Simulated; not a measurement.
# ICsCl2, PBE: a self-consistent calculation at fixed positions

Program: an electronic-structure code (development build), plane waves with its own PAW datasets. The cell is disordered. It was generated, and needn't be a real material.

## Input

Lengths are in Å, energies in eV and positions fractional. Keys for the starting density, mixing and convergence are left out.

```yaml
crystal:
  lattice:
    - [4.565151, -0.552502, 1.189396]
    - [-0.86908, 5.730637, 0.384384]
    - [-0.152594, -1.031372, 5.354571]
  atoms:
    - { symbol: I, position: [0.307032, 0.21099, 0.553661] }
    - { symbol: Cs, position: [0.734403, 0.877196, 0.047144] }
    - { symbol: Cl, position: [0.290439, 0.686047, 0.61096] }
    - { symbol: Cl, position: [0.937649, 0.451095, 0.330611] }
kpoints:
  mp_grid: { grid: [4, 3, 4], shift: [0.5, 0.5, 0.0] }
magnetization:
  spin_polarized: false
scf:
  occupations: { method: cold, width: 0.0292 }
  lower_state_search: "off"
hamiltonian:
  pseudopotentials: { kind: paw }
  xc: pbe
basis:
  ecutwfc: 420
```

## Result

- Free energy: -15344.9280 eV per cell, -3836.2320 eV per atom (its zero depends on the PAW datasets)
- Energy extrapolated to zero smearing: -15344.9280 eV per cell
- Valence electrons: 40
- k-points at the start of the run: 24
- Spin: not polarised

Electrons near each atom are the smooth valence density's integral over a sphere (radii in Å: I 1.40, Cs 1.40, Cl 1.28). The spheres may overlap, only waves up to 11 Å⁻¹ are summed, and the values aren't ionic charges.

| Atom | Electrons |
|---|---|
| I 1 | 14.94 |
| Cs 2 | 6.70 |
| Cl 3 | 6.12 |
| Cl 4 | 6.16 |

Long-wave Fourier components of the smooth valence density, as its integral over the cell times exp(-iG·r), in electrons:

| h k l | d, Å | Re | Im |
|---|---|---|---|
| 0 1 0 | 5.625 | 0.18 | -5.97 |
| 0 0 1 | 5.284 | -14.5 | 1.51 |
| 1 0 0 | 4.495 | -1.54 | -9.94 |
| 0 1 -1 | 3.978 | 3.09 | 8.85 |
| 1 -1 0 | 3.967 | 4.48 | -0.89 |
| 1 0 1 | 3.871 | 11.9 | 11.6 |
| 0 1 1 | 3.736 | 4.38 | 13.9 |
| 1 -1 1 | 3.614 | -0.72 | 11.5 |
| 1 1 0 | 3.184 | -12.3 | 1.35 |
| 1 0 -1 | 3.103 | -5.42 | 18.8 |
| 1 1 1 | 2.886 | 3.78 | 3.21 |
| 1 -1 -1 | 2.861 | -3.27 | 2.52 |
| 0 2 0 | 2.813 | -8.14 | -2.49 |
| 1 -2 0 | 2.665 | 14.5 | 7.13 |

This state isn't known to be the ground state.
